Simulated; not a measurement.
# Ir4Cm2, RPBE: a self-consistent calculation at fixed positions

Program: an electronic-structure code (development build), plane waves with its own PAW datasets. The cell is disordered. It was generated, and needn't be a real material.

## Input

Lengths are in Å, energies in eV and positions fractional. Keys for the starting density, mixing and convergence are left out.

```yaml
crystal:
  lattice:
    - [5.190236, 3.43041, 0.39176]
    - [-0.943218, 4.287889, -0.462584]
    - [0.041101, -0.249024, 4.695437]
  atoms:
    - { symbol: Ir, position: [0.932883, 0.23333, 0.115607] }
    - { symbol: Ir, position: [0.613894, 0.520186, 0.679178] }
    - { symbol: Ir, position: [0.380567, 0.457919, 0.121943] }
    - { symbol: Ir, position: [0.021124, 0.645097, 0.834442] }
    - { symbol: Cm, position: [0.203905, 0.009797, 0.547954] }
    - { symbol: Cm, position: [0.665139, 0.890117, 0.277469] }
kpoints:
  mp_grid: { grid: [3, 5, 4], shift: [0.0, 0.5, 0.0] }
magnetization:
  spin_polarized: false
scf:
  occupations: { method: fermi_dirac }
  lower_state_search: "off"
hamiltonian:
  pseudopotentials: { kind: paw }
  xc: rpbe
basis:
  ecutwfc: 420
```

## Result

- Free energy: -80218.3605 eV per cell, -13369.7267 eV per atom (its zero depends on the PAW datasets)
- Energy extrapolated to zero smearing: -80217.8998 eV per cell
- Valence electrons: 104
- k-points at the start of the run: 31
- Spin: not polarised

Electrons near each atom are the smooth valence density's integral over a sphere (radii in Å: Ir 1.40, Cm 1.40). The spheres may overlap, only waves up to 11 Å⁻¹ are summed, and the values aren't ionic charges.

| Atom | Electrons |
|---|---|
| Ir 1 | 16.05 |
| Ir 2 | 15.87 |
| Ir 3 | 15.92 |
| Ir 4 | 16.10 |
| Cm 5 | 15.79 |
| Cm 6 | 15.82 |

Long-wave Fourier components of the smooth valence density, as its integral over the cell times exp(-iG·r), in electrons:

| h k l | d, Å | Re | Im |
|---|---|---|---|
| 1 0 0 | 5.808 | 2.76 | 2.22 |
| 0 0 1 | 4.618 | 5.56 | -3.81 |
| 1 1 0 | 4.098 | 6.16 | -6.66 |
| 0 1 0 | 4.065 | -8.94 | 2.95 |
| 1 0 1 | 3.813 | 14.9 | 10.5 |
| 1 0 -1 | 3.444 | 4.22 | -4.82 |
| 0 1 -1 | 3.375 | -5.97 | 7.04 |
| 1 1 -1 | 3.251 | -4.11 | 12.2 |
| 2 1 0 | 2.913 | -0.52 | -10.3 |
| 1 1 1 | 2.907 | 6.77 | 19.2 |
| 2 0 0 | 2.904 | 5.48 | -8.49 |
| 1 -1 0 | 2.877 | 11.1 | 2.06 |
| 0 1 1 | 2.806 | -23.7 | -17.6 |
| 1 -1 1 | 2.670 | 22.8 | 11.4 |

This state isn't known to be the ground state.
